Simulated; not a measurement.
# Ga4Cl8H4, r2SCAN: a self-consistent calculation at fixed positions

Program: an electronic-structure code (development build), plane waves with its own PAW datasets. The cell is a known structure type with other elements put in, at an estimated volume, with no exact symmetry. It was generated, and needn't be a real material.

## Input

Lengths are in Å, energies in eV and positions fractional. Keys for the starting density, mixing and convergence are left out.

```yaml
crystal:
  lattice:
    - [6.1669742, -0.00235091, -0.00190288]
    - [3.0857487, -5.91988644, -0.00112756]
    - [0.60693128, -0.00052287, -9.81183377]
  atoms:
    - { symbol: Ga, position: [0.326201, 0.744186, 0.420529] }
    - { symbol: Ga, position: [0.926228, 0.73254, 0.078245] }
    - { symbol: Ga, position: [0.670878, 0.264685, 0.578236] }
    - { symbol: Ga, position: [0.074315, 0.258627, 0.91945] }
    - { symbol: Cl, position: [0.964715, 0.782328, 0.41827] }
    - { symbol: Cl, position: [0.261031, 0.771807, 0.082254] }
    - { symbol: Cl, position: [0.033338, 0.232993, 0.579258] }
    - { symbol: Cl, position: [0.747365, 0.220277, 0.922874] }
    - { symbol: Cl, position: [0.445502, 0.636549, 0.643478] }
    - { symbol: Cl, position: [0.912937, 0.637474, 0.856498] }
    - { symbol: Cl, position: [0.567356, 0.361846, 0.357406] }
    - { symbol: Cl, position: [0.081445, 0.360838, 0.140288] }
    - { symbol: H, position: [0.420708, 0.874368, 0.36959] }
    - { symbol: H, position: [0.69886, 0.880614, 0.131063] }
    - { symbol: H, position: [0.581293, 0.114966, 0.632874] }
    - { symbol: H, position: [0.296635, 0.120375, 0.865916] }
kpoints:
  mp_grid: { grid: [4, 3, 2], shift: [0.0, 0.0, 0.5] }
magnetization:
  spin_polarized: false
scf:
  occupations: { method: methfessel_paxton, width: 0.0295 }
  lower_state_search: "off"
hamiltonian:
  pseudopotentials: { kind: paw }
  xc: r2scan
basis:
  ecutwfc: 500
```

## Result

- Free energy: -23906.0518 eV per cell, -1494.1282 eV per atom (its zero depends on the PAW datasets)
- Energy extrapolated to zero smearing: -23906.0518 eV per cell
- Valence electrons: 112
- k-points at the start of the run: 12
- Spin: not polarised

Electrons near each atom are the smooth valence density's integral over a sphere (radii in Å: Ga 1.40, Cl 1.28, H 0.66). The spheres may overlap, only waves up to 11 Å⁻¹ are summed, and the values aren't ionic charges.

| Atom | Electrons |
|---|---|
| Ga 1 | 12.54 |
| Ga 2 | 12.49 |
| Ga 3 | 12.49 |
| Ga 4 | 12.56 |
| Cl 5 | 6.28 |
| Cl 6 | 6.25 |
| Cl 7 | 6.27 |
| Cl 8 | 6.28 |
| Cl 9 | 6.27 |
| Cl 10 | 6.27 |
| Cl 11 | 6.27 |
| Cl 12 | 6.28 |
| H 13 | 0.82 |
| H 14 | 0.78 |
| H 15 | 0.73 |
| H 16 | 0.81 |

Long-wave Fourier components of the smooth valence density, as its integral over the cell times exp(-iG·r), in electrons:

| h k l | d, Å | Re | Im |
|---|---|---|---|
| 0 0 1 | 9.812 | 0.06 | -0.07 |
| 0 1 0 | 5.919 | -12.1 | -0.10 |
| 1 1 0 | 5.463 | 16.6 | -1.31 |
| 1 0 0 | 5.459 | 17.3 | 0.56 |
| 0 1 1 | 5.068 | 19.9 | -0.20 |
| 0 1 -1 | 5.068 | -20.4 | 0.30 |
| 0 0 2 | 4.906 | 30.4 | 0.12 |
| 1 1 1 | 4.889 | -21.1 | -0.31 |
| 1 0 1 | 4.886 | 20.1 | -0.10 |
| 1 1 -1 | 4.665 | -39.1 | 0.65 |
| 1 0 -1 | 4.663 | 37.5 | -0.11 |
| 0 1 2 | 3.777 | 2.11 | 1.03 |
| 0 1 -2 | 3.777 | 2.20 | -1.82 |
| 1 1 2 | 3.754 | 16.4 | 0.47 |

This state isn't known to be the ground state.
